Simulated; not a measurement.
# YSi2Ru2, BLYP: a self-consistent calculation at fixed positions

Program: an electronic-structure code (development build), plane waves with its own PAW datasets. The cell is a known structure type with other elements put in, then strained and with its atoms displaced. It was generated, and needn't be a real material.

## Input

Lengths are in Å, energies in eV and positions fractional. Keys for the starting density, mixing and convergence are left out.

```yaml
crystal:
  lattice:
    - [0.109667, 4.029606, -0.03241]
    - [4.122388, 0.109667, 0.050154]
    - [2.058707, 2.106677, -4.744392]
  atoms:
    - { symbol: "Y", position: [0.000898, 0.999437, 0.991526] }
    - { symbol: Si, position: [0.34188, 0.334115, 0.265062] }
    - { symbol: Si, position: [0.620899, 0.609634, 0.771208] }
    - { symbol: Ru, position: [0.753655, 0.218688, 0.523563] }
    - { symbol: Ru, position: [0.249143, 0.757806, 0.482042] }
kpoints:
  mp_grid: { grid: [5, 5, 4], shift: [0.5, 0.0, 0.5] }
magnetization:
  spin_polarized: false
scf:
  occupations: { method: methfessel_paxton, width: 0.0729 }
  lower_state_search: "off"
hamiltonian:
  pseudopotentials: { kind: paw }
  xc: blyp
basis:
  ecutwfc: 420
```

## Result

- Free energy: -16927.9197 eV per cell, -3385.5839 eV per atom (its zero depends on the PAW datasets)
- Energy extrapolated to zero smearing: -16927.9196 eV per cell
- Valence electrons: 51
- k-points at the start of the run: 50
- Spin: not polarised

Electrons near each atom are the smooth valence density's integral over a sphere (radii in Å: Y 1.40, Si 1.40, Ru 1.40). The spheres may overlap, only waves up to 11 Å⁻¹ are summed, and the values aren't ionic charges.

| Atom | Electrons |
|---|---|
| Y 1 | 8.96 |
| Si 2 | 4.38 |
| Si 3 | 4.06 |
| Ru 4 | 15.63 |
| Ru 5 | 15.61 |

Long-wave Fourier components of the smooth valence density, as its integral over the cell times exp(-iG·r), in electrons:

| h k l | d, Å | Re | Im |
|---|---|---|---|
| 0 0 1 | 4.752 | -17.9 | 0.86 |
| 0 1 0 | 3.812 | 7.19 | -0.20 |
| 0 1 1 | 3.744 | 3.94 | 0.21 |
| 1 0 1 | 3.729 | 0.36 | 0.40 |
| 1 0 0 | 3.684 | 4.55 | -0.30 |
| 1 1 1 | 2.959 | -11.9 | -0.22 |
| 1 -1 0 | 2.803 | -11.3 | 1.34 |
| 0 1 -1 | 2.541 | 1.09 | -0.30 |
| 1 1 0 | 2.518 | 20.0 | 0.95 |
| 1 0 2 | 2.510 | 9.26 | 0.14 |
| 1 1 2 | 2.506 | 20.3 | 0.90 |
| 0 1 2 | 2.481 | 2.62 | 0.34 |
| 1 0 -1 | 2.469 | 6.69 | -0.02 |
| 1 -1 1 | 2.445 | 18.9 | -1.34 |

This state isn't known to be the ground state.
